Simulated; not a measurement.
# Er4Cu4S8, r2SCAN +U: a self-consistent calculation at fixed positions

Program: an electronic-structure code (development build), plane waves with its own PAW datasets. The cell matches entry 7221518 of the Crystallography Open Database, at 1.034 times its volume per atom.

## Input

Lengths are in Å, energies in eV and positions fractional. Keys for the starting density, mixing and convergence are left out.

```yaml
crystal:
  lattice:
    - [13.460085, 0.0, 0.0]
    - [0.0, 3.995539, 0.0]
    - [0.0, 0.0, 6.329043]
  atoms:
    - { symbol: Er, position: [0.13475, 0.25, 0.4937] }
    - { symbol: Er, position: [0.36525, 0.75, 0.9937] }
    - { symbol: Er, position: [0.63475, 0.25, 0.0063] }
    - { symbol: Er, position: [0.86525, 0.75, 0.5063] }
    - { symbol: Cu, position: [0.4466, 0.25, 0.3901] }
    - { symbol: Cu, position: [0.0534, 0.75, 0.8901] }
    - { symbol: Cu, position: [0.9466, 0.25, 0.1099] }
    - { symbol: Cu, position: [0.5534, 0.75, 0.6099] }
    - { symbol: S, position: [0.2921, 0.25, 0.2287] }
    - { symbol: S, position: [0.2079, 0.75, 0.7287] }
    - { symbol: S, position: [0.7921, 0.25, 0.2713] }
    - { symbol: S, position: [0.7079, 0.75, 0.7713] }
    - { symbol: S, position: [0.4617, 0.25, 0.7607] }
    - { symbol: S, position: [0.0383, 0.75, 0.2607] }
    - { symbol: S, position: [0.9617, 0.25, 0.7393] }
    - { symbol: S, position: [0.5383, 0.75, 0.2393] }
kpoints:
  mp_grid: { grid: [2, 5, 3], shift: [0.5, 0.5, 0.5] }
magnetization:
  spin_polarized: false
scf:
  occupations: { method: methfessel_paxton, width: 0.0572 }
hamiltonian:
  pseudopotentials: { kind: paw }
  xc: r2scan
  hubbard:
    projectors: atomic
    sites:
      - { species: Cu, l: d, u_eff: 5.64 }
      - { species: Er, l: f, u_eff: 5.4 }
basis:
  ecutwfc: 500
```

## Result

- Free energy: -82172.9292 eV per cell, -5135.8081 eV per atom (its zero depends on the PAW datasets)
- Energy extrapolated to zero smearing: -82172.9297 eV per cell
- Valence electrons: 212
- k-points at the start of the run: 15 (the crystal's symmetry wasn't imposed)
- Spin: not polarised

Electrons near each atom are the smooth valence density's integral over a sphere (radii in Å: Er 1.40, Cu 1.40, S 1.32). The spheres may overlap, only waves up to 11 Å⁻¹ are summed, and the values aren't ionic charges.

| Atom | Electrons |
|---|---|
| Er 1 | 20.00 |
| Er 2 | 19.99 |
| Er 3 | 20.00 |
| Er 4 | 19.99 |
| Cu 5 | 18.50 |
| Cu 6 | 18.50 |
| Cu 7 | 18.50 |
| Cu 8 | 18.50 |
| S 9 | 5.41 |
| S 10 | 5.41 |
| S 11 | 5.41 |
| S 12 | 5.41 |
| S 13 | 5.41 |
| S 14 | 5.41 |
| S 15 | 5.41 |
| S 16 | 5.41 |

Eigenvalues of the Hubbard occupation matrices (for one spin):

- Er 1 4f: 0.00 0.85 0.98 0.98 1.00 1.00 1.00
- Er 2 4f: 0.00 0.84 0.98 0.98 1.00 1.00 1.00
- Er 3 4f: 0.00 0.85 0.98 0.98 1.00 1.00 1.00
- Er 4 4f: 0.00 0.84 0.98 0.98 1.00 1.00 1.00
- Cu 5 3d: 0.98 0.98 0.99 0.99 0.99
- Cu 6 3d: 0.98 0.98 0.99 0.99 0.99
- Cu 7 3d: 0.98 0.98 0.99 0.99 0.99
- Cu 8 3d: 0.98 0.98 0.99 0.99 0.99

Long-wave Fourier components of the smooth valence density, as the integral over the cell of the density times exp(-iG·r), in electrons:

| h k l | d, Å | Re | Im |
|---|---|---|---|
| 2 0 0 | 6.730 | 46.5 | 0.01 |
| 1 0 1 | 5.728 | -1.54 | 0.00 |
| 1 0 -1 | 5.728 | -1.54 | 0.00 |
| 2 0 1 | 4.611 | 24.6 | 0.03 |
| 2 0 -1 | 4.611 | -24.6 | -0.03 |
| 3 0 1 | 3.660 | 79.9 | 0.00 |
| 3 0 -1 | 3.660 | 79.9 | 0.00 |
| 2 1 0 | 3.436 | -11.5 | 0.00 |
| 2 -1 0 | 3.436 | 11.5 | 0.01 |
| 0 1 1 | 3.379 | -41.4 | 0.00 |
| 0 1 -1 | 3.379 | 41.4 | 0.00 |
| 4 0 0 | 3.365 | -33.2 | 0.00 |
| 1 1 1 | 3.277 | 59.4 | 0.01 |
| 1 1 -1 | 3.277 | 59.4 | 0.01 |

This state isn't known to be the ground state. Spin polarisation was switched off, and a magnetic state may lie much lower.
